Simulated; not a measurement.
# N2Ni2P2F2, r2SCAN: a self-consistent calculation at fixed positions

Program: an electronic-structure code (development build), plane waves with its own PAW datasets. The cell is a known structure type with other elements put in, at an estimated volume. It was generated, and needn't be a real material.

## Input

Lengths are in Å, energies in eV and positions fractional. Keys for the starting density, mixing and convergence are left out.

```yaml
crystal:
  lattice:
    - [3.5476947, 0.0, 0.0]
    - [0.0, 3.5476947, 0.0]
    - [0.0, 0.0, 8.06774675]
  atoms:
    - { symbol: "N", position: [0.25, 0.25, 0.33343] }
    - { symbol: "N", position: [0.75, 0.75, 0.66657] }
    - { symbol: Ni, position: [0.25, 0.75, 0.0] }
    - { symbol: Ni, position: [0.75, 0.25, 0.0] }
    - { symbol: P, position: [0.75, 0.75, 0.1444] }
    - { symbol: P, position: [0.25, 0.25, 0.8556] }
    - { symbol: F, position: [0.25, 0.75, 0.5] }
    - { symbol: F, position: [0.75, 0.25, 0.5] }
kpoints:
  mp_grid: { grid: [5, 5, 3], shift: [0.0, 0.0, 0.0] }
magnetization:
  spin_polarized: false
scf:
  occupations: { method: fermi_dirac, width: 0.0846 }
  lower_state_search: "off"
hamiltonian:
  pseudopotentials: { kind: paw }
  xc: r2scan
basis:
  ecutwfc: 500
```

## Result

- Free energy: -15580.8483 eV per cell, -1947.6060 eV per atom (its zero depends on the PAW datasets)
- Energy extrapolated to zero smearing: -15580.7423 eV per cell
- Valence electrons: 70
- k-points at the start of the run: 12
- Spin: not polarised

Electrons near each atom are the smooth valence density's integral over a sphere (radii in Å: N 1.02, Ni 1.38, P 1.39, F 0.96). The spheres may overlap, only waves up to 11 Å⁻¹ are summed, and the values aren't ionic charges.

| Atom | Electrons |
|---|---|
| N 1 | 3.99 |
| N 2 | 3.99 |
| Ni 3 | 18.65 |
| Ni 4 | 18.65 |
| P 5 | 5.08 |
| P 6 | 5.08 |
| F 7 | 6.46 |
| F 8 | 6.46 |

Long-wave Fourier components of the smooth valence density, as its integral over the cell times exp(-iG·r), in electrons:

| h k l | d, Å | Re | Im |
|---|---|---|---|
| 0 0 1 | 8.068 | 21.3 | 0.00 |
| 0 0 2 | 4.034 | 37.6 | 0.00 |
| 0 1 1 | 3.248 | -2.65 | 0.00 |
| 0 1 -1 | 3.248 | 2.65 | 0.00 |
| 1 0 1 | 3.248 | -2.65 | 0.00 |
| 1 0 -1 | 3.248 | 2.65 | 0.00 |
| 0 0 3 | 2.689 | 18.9 | 0.00 |
| 0 1 2 | 2.664 | 7.22 | 0.00 |
| 0 1 -2 | 2.664 | -7.22 | 0.00 |
| 1 0 2 | 2.664 | 7.22 | 0.00 |
| 1 0 -2 | 2.664 | -7.22 | 0.00 |
| 1 1 0 | 2.509 | 27.1 | 0.00 |
| 1 -1 0 | 2.509 | -27.1 | 0.00 |
| 1 1 1 | 2.396 | 15.9 | 0.00 |

This state isn't known to be the ground state.
